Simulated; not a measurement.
# BaNb3N6, HSE06: a self-consistent calculation at fixed positions

Program: an electronic-structure code (development build), plane waves with its own PAW datasets. The cell is a known structure type with other elements put in, at an estimated volume. It was generated, and needn't be a real material.

## Input

Lengths are in Å, energies in eV and positions fractional. Keys for the starting density, mixing and convergence are left out.

```yaml
crystal:
  lattice:
    - [5.712488, 3.298107, 1.164122]
    - [-5.712488, 3.298107, 1.164122]
    - [0.0, -6.596214, 1.164122]
  atoms:
    - { symbol: Ba, position: [0.7871, 0.7871, 0.7871] }
    - { symbol: Nb, position: [0.2862, 0.2863, 0.7965] }
    - { symbol: Nb, position: [0.7965, 0.2862, 0.2863] }
    - { symbol: Nb, position: [0.2863, 0.7965, 0.2862] }
    - { symbol: "N", position: [0.0235, 0.7626, 0.5386] }
    - { symbol: "N", position: [0.5386, 0.0235, 0.7626] }
    - { symbol: "N", position: [0.7626, 0.5386, 0.0235] }
    - { symbol: "N", position: [0.5386, 0.7626, 0.0235] }
    - { symbol: "N", position: [0.7626, 0.0235, 0.5386] }
    - { symbol: "N", position: [0.0235, 0.5386, 0.7626] }
kpoints:
  mp_grid: { grid: [3, 3, 3], shift: [0, 0, 0] }
magnetization:
  spin_polarized: false
scf:
  occupations: { method: cold, width: 0.1469 }
hamiltonian:
  pseudopotentials: { kind: paw }
  xc: hse06
basis:
  ecutwfc: 420
```

## Result

The hybrid ran on the mesh above. Its free energy and density were then corrected to a 6×6×6 mesh, by adding the change that a PBE run showed between the two meshes.

- Free energy: -21914.2340 eV per cell, -2191.4234 eV per atom (its zero depends on the PAW datasets)
- Valence electrons: 79
- k-points at the start of the run: 6
- Spin: not polarised

Electrons near each atom are the smooth valence density's integral over a sphere (radii in Å: Ba 1.40, Nb 1.40, N 1.02). The spheres may overlap, only waves up to 11 Å⁻¹ are summed, and the values aren't ionic charges.

| Atom | Electrons |
|---|---|
| Ba 1 | 7.50 |
| Nb 2 | 11.83 |
| Nb 3 | 11.83 |
| Nb 4 | 11.83 |
| N 5 | 4.89 |
| N 6 | 4.89 |
| N 7 | 4.89 |
| N 8 | 4.89 |
| N 9 | 4.89 |
| N 10 | 4.89 |

Long-wave Fourier components of the smooth valence density, as its integral over the cell times exp(-iG·r), in electrons:

| h k l | d, Å | Re | Im |
|---|---|---|---|
| 1 -1 0 | 5.713 | -11.5 | 0.01 |
| 0 1 -1 | 5.713 | -11.5 | 0.01 |
| 1 0 -1 | 5.713 | -11.5 | -0.01 |
| 1 1 -2 | 3.298 | 1.52 | -0.15 |
| 1 -2 1 | 3.298 | 1.52 | -0.15 |
| 2 -1 -1 | 3.298 | 1.52 | 0.15 |
| 1 0 0 | 3.293 | 0.40 | 4.79 |
| 0 0 1 | 3.293 | 0.40 | 4.79 |
| 0 1 0 | 3.293 | 0.40 | 4.79 |
| 2 -2 0 | 2.856 | 15.6 | 0.00 |
| 0 2 -2 | 2.856 | 15.6 | 0.00 |
| 2 0 -2 | 2.856 | 15.6 | 0.00 |
| 1 1 -1 | 2.853 | 6.51 | 14.8 |
| 1 -1 1 | 2.853 | 6.51 | 14.8 |

This state isn't known to be the ground state.
